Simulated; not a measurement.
# Ba6I2Bi2, a composed functional: a self-consistent calculation at fixed positions

Program: an electronic-structure code (development build), plane waves with its own PAW datasets. The cell is disordered. It was generated, and needn't be a real material.

## Input

Lengths are in Å, energies in eV and positions fractional. Keys for the starting density, mixing and convergence are left out.

```yaml
crystal:
  lattice:
    - [6.370616, -1.208, -0.696075]
    - [-0.046835, 8.810021, 0.822326]
    - [-0.663627, 0.665862, 7.337962]
  atoms:
    - { symbol: Ba, position: [0.288886, 0.561168, 0.435226] }
    - { symbol: Ba, position: [0.342893, 0.990974, 0.377226] }
    - { symbol: Ba, position: [0.787639, 0.407363, 0.616644] }
    - { symbol: Ba, position: [0.872238, 0.178116, 0.278336] }
    - { symbol: I, position: [0.497125, 0.447964, 0.908958] }
    - { symbol: I, position: [0.761381, 0.812559, 0.485815] }
    - { symbol: Bi, position: [0.152763, 0.750596, 0.733287] }
    - { symbol: Bi, position: [0.107769, 0.472483, 0.011777] }
    - { symbol: Ba, position: [0.835172, 0.758872, 0.035994] }
    - { symbol: Ba, position: [0.452642, 0.074649, 0.872632] }
kpoints:
  mp_grid: { grid: [3, 2, 3], shift: [0.0, 0.0, 0.0] }
magnetization:
  spin_polarized: false
scf:
  occupations: { method: fermi_dirac }
  lower_state_search: "off"
hamiltonian:
  pseudopotentials: { kind: paw }
  xc: { exchange: r2scan, correlation: pbesol }
basis:
  ecutwfc: 500
```

## Result

- Free energy: -75777.0370 eV per cell, -7577.7037 eV per atom (its zero depends on the PAW datasets)
- Energy extrapolated to zero smearing: -75776.8976 eV per cell
- Valence electrons: 124
- k-points at the start of the run: 10
- Spin: not polarised

Electrons near each atom are the smooth valence density's integral over a sphere (radii in Å: Ba 1.40, I 1.40, Bi 1.40). The spheres may overlap, only waves up to 11 Å⁻¹ are summed, and the values aren't ionic charges.

| Atom | Electrons |
|---|---|
| Ba 1 | 7.45 |
| Ba 2 | 7.46 |
| Ba 3 | 7.45 |
| Ba 4 | 7.45 |
| I 5 | 15.24 |
| I 6 | 15.22 |
| Bi 7 | 13.10 |
| Bi 8 | 13.06 |
| Ba 9 | 7.40 |
| Ba 10 | 7.42 |

Long-wave Fourier components of the smooth valence density, as its integral over the cell times exp(-iG·r), in electrons:

| h k l | d, Å | Re | Im |
|---|---|---|---|
| 0 1 0 | 8.577 | -17.1 | 16.8 |
| 0 0 1 | 7.155 | 2.42 | 11.9 |
| 1 0 0 | 6.285 | 1.34 | -0.70 |
| 0 1 1 | 5.939 | -27.1 | -26.7 |
| 1 -1 0 | 5.531 | -2.30 | -2.58 |
| 1 0 -1 | 5.211 | -10.2 | -4.81 |
| 0 1 -1 | 5.136 | -12.3 | -3.14 |
| 1 -1 -1 | 5.037 | -19.4 | 1.16 |
| 1 1 0 | 4.707 | -2.75 | 18.9 |
| 1 0 1 | 4.349 | 3.93 | -18.0 |
| 0 2 0 | 4.288 | 6.52 | 14.3 |
| 1 1 -1 | 4.035 | 7.26 | -2.05 |
| 0 2 1 | 3.942 | 8.96 | -3.22 |
| 1 -1 1 | 3.922 | 17.2 | -7.91 |

This state isn't known to be the ground state.
